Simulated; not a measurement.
# Se4O8, r2SCAN: a self-consistent calculation at fixed positions

Program: an electronic-structure code (development build), plane waves with its own PAW datasets. The cell is a known structure type with other elements put in, at an estimated volume. It was generated, and needn't be a real material.

## Input

Lengths are in Å, energies in eV and positions fractional. Keys for the starting density, mixing and convergence are left out.

```yaml
crystal:
  lattice:
    - [4.53226, 0.0, 0.0]
    - [0.0, 4.53226, 0.0]
    - [0.0, 0.0, 7.172673]
  atoms:
    - { symbol: Se, position: [0.0279, 0.0279, 0.0] }
    - { symbol: Se, position: [0.4721, 0.5279, 0.25] }
    - { symbol: Se, position: [0.9721, 0.9721, 0.5] }
    - { symbol: Se, position: [0.5279, 0.4721, 0.75] }
    - { symbol: O, position: [0.145, 0.262, 0.187] }
    - { symbol: O, position: [0.238, 0.645, 0.437] }
    - { symbol: O, position: [0.855, 0.738, 0.687] }
    - { symbol: O, position: [0.762, 0.355, 0.937] }
    - { symbol: O, position: [0.645, 0.238, 0.563] }
    - { symbol: O, position: [0.738, 0.855, 0.313] }
    - { symbol: O, position: [0.355, 0.762, 0.063] }
    - { symbol: O, position: [0.262, 0.145, 0.813] }
kpoints:
  mp_grid: { grid: [4, 4, 3], shift: [0.5, 0.5, 0.5] }
magnetization:
  spin_polarized: false
scf:
  occupations: { method: gaussian, width: 0.0121 }
  lower_state_search: "off"
hamiltonian:
  pseudopotentials: { kind: paw }
  xc: r2scan
basis:
  ecutwfc: 500
```

## Result

- Free energy: -26446.5734 eV per cell, -2203.8811 eV per atom (its zero depends on the PAW datasets)
- Energy extrapolated to zero smearing: -26446.5734 eV per cell
- Valence electrons: 112
- k-points at the start of the run: 6
- Spin: not polarised

Electrons near each atom are the smooth valence density's integral over a sphere (radii in Å: Se 1.40, O 0.95). The spheres may overlap, only waves up to 11 Å⁻¹ are summed, and the values aren't ionic charges.

| Atom | Electrons |
|---|---|
| Se 1 | 15.76 |
| Se 2 | 15.76 |
| Se 3 | 15.76 |
| Se 4 | 15.76 |
| O 5 | 5.75 |
| O 6 | 5.75 |
| O 7 | 5.75 |
| O 8 | 5.75 |
| O 9 | 5.75 |
| O 10 | 5.75 |
| O 11 | 5.75 |
| O 12 | 5.75 |

Long-wave Fourier components of the smooth valence density, as the integral over the cell of the density times exp(-iG·r), in electrons:

| h k l | d, Å | Re | Im |
|---|---|---|---|
| 0 1 1 | 3.832 | 9.08 | -9.08 |
| 0 1 -1 | 3.832 | -9.08 | -9.08 |
| 1 0 1 | 3.832 | -9.08 | -9.08 |
| 1 0 -1 | 3.832 | 9.08 | -9.08 |
| 1 1 0 | 3.205 | 40.7 | 0.00 |
| 1 -1 0 | 3.205 | 40.7 | 0.00 |
| 1 1 1 | 2.926 | 0.00 | -21.4 |
| 1 1 -1 | 2.926 | 0.00 | -21.4 |
| 1 -1 1 | 2.926 | 21.4 | 0.00 |
| 1 -1 -1 | 2.926 | -21.4 | 0.00 |
| 0 1 2 | 2.812 | 33.5 | 0.00 |
| 0 1 -2 | 2.812 | 33.5 | 0.00 |
| 1 0 2 | 2.812 | 33.5 | 0.00 |
| 1 0 -2 | 2.812 | 33.5 | 0.00 |

This state isn't known to be the ground state.
